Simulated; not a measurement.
# Cr2O2Cl2, PBE with spin-orbit coupling: a self-consistent calculation at fixed positions

Program: an electronic-structure code (development build), plane waves with its own PAW datasets. The cell is a known structure type with other elements put in, then strained and with its atoms displaced. It was generated, and needn't be a real material.

## Input

Lengths are in Å, energies in eV and positions fractional. Keys for the starting density, mixing and convergence are left out.

```yaml
crystal:
  lattice:
    - [3.758829, -0.003255, 0.002215]
    - [-0.002724, 3.156215, 0.040066]
    - [0.004793, 0.103636, 8.242693]
  atoms:
    - { symbol: Cr, position: [0.263001, 0.241198, 0.100204], spin: 3, spin_axis: [0.00058, 0.01257, 0.99992] }
    - { symbol: Cr, position: [0.748995, 0.754045, 0.907191], spin: 3, spin_axis: [0.00058, 0.01257, 0.99992] }
    - { symbol: O, position: [0.238878, 0.766599, 0.973871] }
    - { symbol: O, position: [0.747808, 0.253803, 0.038003] }
    - { symbol: Cl, position: [0.253174, 0.756025, 0.315949] }
    - { symbol: Cl, position: [0.736197, 0.253764, 0.687831] }
kpoints:
  mp_grid: { grid: [5, 6, 3], shift: [0.0, 0.5, 0.5] }
magnetization:
  noncollinear: true
  spin_orbit: true
scf:
  occupations: { method: fermi_dirac }
hamiltonian:
  pseudopotentials: { kind: paw_fr }
  xc: pbe
total_charge: 1
basis:
  ecutwfc: 420
```

## Result

- Free energy: -10059.8048 eV per cell, -1676.6341 eV per atom (its zero depends on the PAW datasets)
- Energy extrapolated to zero smearing: -10059.7558 eV per cell
- Valence electrons: 53
- k-points at the start of the run: 90
- Spin: spinor wavefunctions
- Total spin moment of the cell: about (0.0, 0.1, 5.0) μB

Electrons near each atom are the smooth valence density's integral over a sphere (radii in Å: Cr 1.40, O 0.95, Cl 1.28). The spheres may overlap, only waves up to 11 Å⁻¹ are summed, and the values aren't ionic charges. The spin moments are the program's own, under a smooth weight round each atom that overlaps its neighbours', so an atom can show some of a neighbour's spin and they needn't add up to the total.

| Atom | Electrons | Spin moment (x, y, z), μB |
|---|---|---|
| Cr 1 | 14.15 | 0.00, 0.03, 2.27 |
| Cr 2 | 14.00 | 0.01, 0.03, 2.33 |
| O 3 | 5.79 | 0.00, 0.01, 0.51 |
| O 4 | 5.79 | 0.00, 0.01, 0.51 |
| Cl 5 | 6.09 | 0.00, 0.00, -0.01 |
| Cl 6 | 6.07 | 0.00, 0.00, -0.01 |

Long-wave Fourier components of the smooth valence density, as its integral over the cell times exp(-iG·r), in electrons:

| h k l | d, Å | Re | Im |
|---|---|---|---|
| 0 0 1 | 8.241 | 27.5 | -0.85 |
| 0 0 2 | 4.120 | 10.2 | -0.91 |
| 1 0 0 | 3.759 | -1.11 | 0.04 |
| 1 0 1 | 3.421 | -17.1 | 0.60 |
| 1 0 -1 | 3.418 | 16.5 | 0.06 |
| 0 1 0 | 3.155 | 1.22 | -0.02 |
| 0 1 1 | 2.972 | -4.94 | -0.05 |
| 0 1 -1 | 2.922 | 6.82 | 0.48 |
| 1 0 2 | 2.779 | -8.72 | 1.34 |
| 1 0 -2 | 2.775 | 9.16 | -0.44 |
| 0 0 3 | 2.747 | 8.16 | -0.67 |
| 0 1 2 | 2.536 | -21.5 | 1.07 |
| 0 1 -2 | 2.475 | 22.0 | 0.94 |
| 1 -1 0 | 2.419 | 3.61 | -1.96 |

This state isn't known to be the ground state.
